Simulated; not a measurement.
# VZn7F16, PBE +U: a self-consistent calculation at fixed positions

Program: an electronic-structure code (development build), plane waves with its own PAW datasets. The cell is a crystal's, with a point defect. It was generated, and needn't be a real material.

## Input

Lengths are in Å, energies in eV and positions fractional. Keys for the starting density, mixing and convergence are left out.

```yaml
crystal:
  lattice:
    - [4.7270721, 4.7270721, 0.0]
    - [-4.7270721, 4.7270721, 0.0]
    - [0.0, 0.0, 6.23973517]
  atoms:
    - { symbol: V, position: [0.0, 0.0, 0.0], spin: 3.0 }
    - { symbol: Zn, position: [0.0, 0.0, 0.5] }
    - { symbol: Zn, position: [0.5, 0.5, 0.0] }
    - { symbol: Zn, position: [0.5, 0.5, 0.5] }
    - { symbol: Zn, position: [0.5, 0.0, 0.25] }
    - { symbol: Zn, position: [0.5, 0.0, 0.75] }
    - { symbol: Zn, position: [0.0, 0.5, 0.25] }
    - { symbol: Zn, position: [0.0, 0.5, 0.75] }
    - { symbol: F, position: [0.315466269, 0.0, 0.0] }
    - { symbol: F, position: [0.304, 0.0, 0.5] }
    - { symbol: F, position: [0.804, 0.5, 0.0] }
    - { symbol: F, position: [0.804, 0.5, 0.5] }
    - { symbol: F, position: [0.684533731, 0.0, 0.0] }
    - { symbol: F, position: [0.696, 0.0, 0.5] }
    - { symbol: F, position: [0.196, 0.5, 0.0] }
    - { symbol: F, position: [0.196, 0.5, 0.5] }
    - { symbol: F, position: [0.5, 0.696, 0.25] }
    - { symbol: F, position: [0.5, 0.696, 0.75] }
    - { symbol: F, position: [0.0, 0.203374793, 0.259406623] }
    - { symbol: F, position: [0.0, 0.203374793, 0.740593377] }
    - { symbol: F, position: [0.5, 0.304, 0.25] }
    - { symbol: F, position: [0.5, 0.304, 0.75] }
    - { symbol: F, position: [0.0, 0.796625207, 0.259406623] }
    - { symbol: F, position: [0.0, 0.796625207, 0.740593377] }
kpoints:
  mp_grid: { grid: [3, 3, 3], shift: [0.0, 0.0, 0.0] }
magnetization:
  spin_polarized: true
scf:
  occupations: { method: fermi_dirac }
hamiltonian:
  pseudopotentials: { kind: paw }
  xc: pbe
  hubbard:
    projectors: all-electron-ortho-atomic
    sites: [{ species: V, l: d, u_eff: 3.61 }]
basis:
  ecutwfc: 420
```

## Result

- Free energy: -39089.2772 eV per cell, -1628.7199 eV per atom (its zero depends on the PAW datasets)
- Energy extrapolated to zero smearing: -39089.2772 eV per cell
- Valence electrons: 209
- k-points at the start of the run: 8
- Spin: collinear

Electrons near each atom are the smooth valence density's integral over a sphere (radii in Å: V 1.40, Zn 1.40, F 0.96). The spheres may overlap, only waves up to 11 Å⁻¹ are summed, and the values aren't ionic charges. The spin moments are the program's own, from other spheres that don't overlap.

| Atom | Electrons | Spin moment, μB |
|---|---|---|
| V 1 | 12.15 | 2.29 |
| Zn 2 | 11.63 | 0.00 |
| Zn 3 | 11.58 | 0.00 |
| Zn 4 | 11.59 | 0.00 |
| Zn 5 | 11.68 | 0.00 |
| Zn 6 | 11.68 | 0.00 |
| Zn 7 | 11.69 | 0.00 |
| Zn 8 | 11.69 | 0.00 |
| F 9 | 6.77 | 0.01 |
| F 10 | 6.74 | 0.00 |
| F 11 | 6.74 | 0.00 |
| F 12 | 6.75 | 0.00 |
| F 13 | 6.77 | 0.01 |
| F 14 | 6.74 | 0.00 |
| F 15 | 6.74 | 0.00 |
| F 16 | 6.75 | 0.00 |
| F 17 | 6.74 | 0.00 |
| F 18 | 6.74 | 0.00 |
| F 19 | 6.75 | 0.00 |
| F 20 | 6.75 | 0.00 |
| F 21 | 6.74 | 0.00 |
| F 22 | 6.74 | 0.00 |
| F 23 | 6.75 | 0.00 |
| F 24 | 6.75 | 0.00 |

Eigenvalues of the Hubbard occupation matrices (spin up; spin down):

- V 1 3d: 0.10 0.10 1.00 1.00 1.00; 0.03 0.03 0.03 0.09 0.09

Long-wave Fourier components of the smooth valence density, as its integral over the cell times exp(-iG·r), in electrons:

| h k l | d, Å | Re | Im |
|---|---|---|---|
| 0 1 0 | 6.685 | -0.53 | 0.00 |
| 1 0 0 | 6.685 | -0.22 | 0.00 |
| 0 0 1 | 6.240 | -0.95 | 0.00 |
| 1 1 0 | 4.727 | -1.54 | 0.00 |
| 1 -1 0 | 4.727 | -1.54 | 0.00 |
| 1 0 1 | 4.561 | -1.93 | 0.00 |
| 1 0 -1 | 4.561 | -1.93 | 0.00 |
| 1 1 1 | 3.768 | -0.97 | 0.00 |
| 1 1 -1 | 3.768 | -0.97 | 0.00 |
| 1 -1 1 | 3.768 | -0.97 | 0.00 |
| 1 -1 -1 | 3.768 | -0.97 | 0.00 |
| 0 2 0 | 3.342 | 79.3 | 0.00 |
| 2 0 0 | 3.342 | 81.7 | 0.00 |
| 0 0 2 | 3.120 | 0.21 | 0.00 |

This state isn't known to be the ground state.
